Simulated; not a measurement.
# O9BaTa2Bi2, r2SCAN: a self-consistent calculation at fixed positions

Program: an electronic-structure code (development build), plane waves with its own PAW datasets. The cell is disordered. It was generated, and needn't be a real material.

## Input

Lengths are in Å, energies in eV and positions fractional. Keys for the starting density, mixing and convergence are left out.

```yaml
crystal:
  lattice:
    - [6.512082, -0.467127, 0.707445]
    - [0.51027, 5.860031, 1.679102]
    - [-1.228865, 1.598998, 5.818174]
  atoms:
    - { symbol: O, position: [0.012916, 0.177106, 0.663612] }
    - { symbol: O, position: [0.779218, 0.48957, 0.811219] }
    - { symbol: Ba, position: [0.000344, 0.703243, 0.405722] }
    - { symbol: Ta, position: [0.320886, 0.093485, 0.501644] }
    - { symbol: Ta, position: [0.74004, 0.270504, 0.287302] }
    - { symbol: O, position: [0.503786, 0.633454, 0.679053] }
    - { symbol: O, position: [0.070458, 0.439891, 0.147532] }
    - { symbol: O, position: [0.311638, 0.246922, 0.80905] }
    - { symbol: O, position: [0.757883, 0.274215, 0.692014] }
    - { symbol: O, position: [0.181397, 0.920326, 0.932108] }
    - { symbol: O, position: [0.384964, 0.32148, 0.05624] }
    - { symbol: O, position: [0.582617, 0.258911, 0.904297] }
    - { symbol: Bi, position: [0.722729, 0.842813, 0.858658] }
    - { symbol: Bi, position: [0.476141, 0.82384, 0.235648] }
kpoints:
  mp_grid: { grid: [3, 4, 4], shift: [0.0, 0.0, 0.5] }
magnetization:
  spin_polarized: false
scf:
  occupations: { method: fermi_dirac }
  lower_state_search: "off"
hamiltonian:
  pseudopotentials: { kind: paw }
  xc: r2scan
basis:
  ecutwfc: 500
```

## Result

- Free energy: -55761.1182 eV per cell, -3982.9370 eV per atom (its zero depends on the PAW datasets)
- Energy extrapolated to zero smearing: -55760.9669 eV per cell
- Valence electrons: 120
- k-points at the start of the run: 24
- Spin: not polarised

Electrons near each atom are the smooth valence density's integral over a sphere (radii in Å: O 0.95, Ba 1.40, Ta 1.40, Bi 1.40). The spheres may overlap, only waves up to 11 Å⁻¹ are summed, and the values aren't ionic charges.

| Atom | Electrons |
|---|---|
| O 1 | 5.46 |
| O 2 | 5.47 |
| Ba 3 | 7.40 |
| Ta 4 | 10.67 |
| Ta 5 | 10.69 |
| O 6 | 5.46 |
| O 7 | 5.42 |
| O 8 | 5.39 |
| O 9 | 5.49 |
| O 10 | 5.43 |
| O 11 | 5.41 |
| O 12 | 5.44 |
| Bi 13 | 12.84 |
| Bi 14 | 12.79 |

Long-wave Fourier components of the smooth valence density, as its integral over the cell times exp(-iG·r), in electrons:

| h k l | d, Å | Re | Im |
|---|---|---|---|
| 1 0 0 | 6.480 | -14.9 | 8.65 |
| 0 0 1 | 5.297 | 5.39 | 7.82 |
| 0 1 1 | 5.296 | 1.90 | 4.43 |
| 0 1 0 | 5.291 | 6.34 | -10.3 |
| 1 0 -1 | 4.457 | 2.21 | 2.73 |
| 1 1 0 | 4.354 | -8.36 | -12.0 |
| 1 -1 -1 | 4.184 | 1.33 | -20.3 |
| 1 1 1 | 4.022 | -2.29 | 11.1 |
| 1 -1 0 | 3.884 | -4.05 | -6.43 |
| 1 0 1 | 3.818 | -13.1 | 4.50 |
| 2 0 0 | 3.240 | -7.36 | 1.87 |
| 0 1 2 | 3.059 | 0.37 | 7.16 |
| 0 1 -1 | 3.056 | -8.83 | 0.42 |
| 0 2 1 | 3.056 | 8.62 | 25.0 |

This state isn't known to be the ground state.
